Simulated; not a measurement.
# O4Ta4N4, PBE: a self-consistent calculation at fixed positions

Program: an electronic-structure code (development build), plane waves with its own PAW datasets. The cell is a slab in vacuum. It was generated, and needn't be a real material.

## Input

Lengths are in Å, energies in eV and positions fractional. Keys for the starting density, mixing and convergence are left out.

```yaml
crystal:
  lattice:
    - [6.977923, 0.0, 0.0]
    - [1.987346, 6.619843, 0.0]
    - [0.0, 0.0, 16.283063]
  atoms:
    - { symbol: O, position: [0.25784, 0.794711, 0.031425] }
    - { symbol: O, position: [0.592236, 0.234453, 0.201249] }
    - { symbol: O, position: [0.649696, 0.53492, 0.083615] }
    - { symbol: O, position: [0.152567, 0.515348, 0.15985] }
    - { symbol: Ta, position: [0.091561, 0.828585, 0.14204] }
    - { symbol: Ta, position: [0.714052, 0.23037, 0.095883] }
    - { symbol: Ta, position: [0.568456, 0.831511, 0.064659] }
    - { symbol: Ta, position: [0.255697, 0.249239, 0.158633] }
    - { symbol: "N", position: [0.386449, 0.884131, 0.179123] }
    - { symbol: "N", position: [0.426241, 0.158342, 0.061379] }
    - { symbol: "N", position: [0.831999, 0.85307, 0.11011] }
    - { symbol: "N", position: [0.022528, 0.160325, 0.121798] }
kpoints:
  mp_grid: { grid: [3, 3, 1], shift: [0.0, 0.0, 0.0] }
magnetization:
  spin_polarized: false
scf:
  occupations: { method: fermi_dirac }
  lower_state_search: "off"
hamiltonian:
  pseudopotentials: { kind: paw }
  xc: pbe
basis:
  ecutwfc: 420
```

## Result

- Free energy: -43536.7104 eV per cell, -3628.0592 eV per atom (its zero depends on the PAW datasets)
- Energy extrapolated to zero smearing: -43536.7004 eV per cell
- Valence electrons: 96
- k-points at the start of the run: 5
- Spin: not polarised

Electrons near each atom are the smooth valence density's integral over a sphere (radii in Å: O 0.95, Ta 1.40, N 1.02). The spheres may overlap, only waves up to 11 Å⁻¹ are summed, and the values aren't ionic charges.

| Atom | Electrons |
|---|---|
| O 1 | 5.51 |
| O 2 | 5.58 |
| O 3 | 5.67 |
| O 4 | 5.82 |
| Ta 5 | 11.38 |
| Ta 6 | 11.26 |
| Ta 7 | 11.16 |
| Ta 8 | 11.76 |
| N 9 | 4.62 |
| N 10 | 4.86 |
| N 11 | 5.04 |
| N 12 | 4.93 |

Long-wave Fourier components of the smooth valence density, as the integral over the cell of the density times exp(-iG·r), in electrons:

| h k l | d, Å | Re | Im |
|---|---|---|---|
| 0 0 1 | 16.283 | 66.8 | -60.3 |
| 0 0 2 | 8.142 | 7.40 | -73.5 |
| 1 0 0 | 6.683 | -9.72 | -6.26 |
| 0 1 0 | 6.620 | 14.1 | -1.93 |
| 1 0 1 | 6.183 | -15.1 | 1.49 |
| 1 0 -1 | 6.183 | -1.75 | -3.45 |
| 0 1 1 | 6.132 | 4.54 | -4.94 |
| 0 1 -1 | 6.132 | 16.7 | 10.3 |
| 1 1 0 | 5.572 | 3.03 | 3.23 |
| 0 0 3 | 5.428 | -31.1 | -41.8 |
| 1 1 1 | 5.272 | 8.65 | -2.03 |
| 1 1 -1 | 5.272 | -2.96 | -0.11 |
| 1 0 2 | 5.166 | -10.9 | 10.8 |
| 1 0 -2 | 5.166 | -4.42 | 6.09 |

This state isn't known to be the ground state.
